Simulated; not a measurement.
# Li3PrBi2, PBE: a self-consistent calculation at fixed positions

Program: an electronic-structure code (development build), plane waves with its own PAW datasets. The cell is strained, with displaced atoms. It was generated, and needn't be a real material.

## Input

Lengths are in Å, energies in eV and positions fractional. Keys for the starting density, mixing and convergence are left out.

```yaml
crystal:
  lattice:
    - [2.363886, 4.102922, -0.012522]
    - [-2.330558, 4.083681, -0.024774]
    - [0.019518, -0.034302, 7.568733]
  atoms:
    - { symbol: Li, position: [0.319573, 0.347099, 0.652709] }
    - { symbol: Li, position: [0.678841, 0.676276, 0.36507] }
    - { symbol: Li, position: [0.965292, 0.025459, 0.500815] }
    - { symbol: Pr, position: [0.000957, 0.00227, 0.999334] }
    - { symbol: Bi, position: [0.33881, 0.300215, 0.257966] }
    - { symbol: Bi, position: [0.664563, 0.6954, 0.743981] }
kpoints:
  mp_grid: { grid: [5, 5, 3], shift: [0.5, 0.5, 0.0] }
magnetization:
  spin_polarized: false
scf:
  occupations: { method: fermi_dirac }
  lower_state_search: "off"
hamiltonian:
  pseudopotentials: { kind: paw }
  xc: pbe
basis:
  ecutwfc: 420
```

## Result

- Free energy: -32345.1698 eV per cell, -5390.8616 eV per atom (its zero depends on the PAW datasets)
- Energy extrapolated to zero smearing: -32344.8972 eV per cell
- Valence electrons: 52
- k-points at the start of the run: 38
- Spin: not polarised

Electrons near each atom are the smooth valence density's integral over a sphere (radii in Å: Li 1.40, Pr 1.40, Bi 1.40). The spheres may overlap, only waves up to 11 Å⁻¹ are summed, and the values aren't ionic charges.

| Atom | Electrons |
|---|---|
| Li 1 | 2.73 |
| Li 2 | 2.75 |
| Li 3 | 2.50 |
| Pr 4 | 10.36 |
| Bi 5 | 13.01 |
| Bi 6 | 13.02 |

Long-wave Fourier components of the smooth valence density, as its integral over the cell times exp(-iG·r), in electrons:

| h k l | d, Å | Re | Im |
|---|---|---|---|
| 0 0 1 | 7.568 | 3.92 | 0.25 |
| 1 1 0 | 4.093 | -5.79 | 0.09 |
| 1 0 0 | 4.087 | -2.77 | 0.53 |
| 0 1 0 | 4.058 | 1.01 | -0.38 |
| 0 0 2 | 3.784 | -11.2 | 0.39 |
| 1 1 -1 | 3.614 | -4.99 | -0.48 |
| 1 0 1 | 3.596 | -6.74 | -0.38 |
| 1 0 -1 | 3.596 | 19.8 | -0.71 |
| 0 1 -1 | 3.590 | 21.6 | 0.58 |
| 1 1 1 | 3.587 | 18.7 | -0.11 |
| 0 1 1 | 3.563 | -8.56 | -0.40 |
| 1 1 -2 | 2.791 | 14.6 | 0.03 |
| 0 1 -2 | 2.780 | 13.6 | -0.17 |
| 1 0 2 | 2.777 | 12.5 | 0.48 |

This state isn't known to be the ground state.
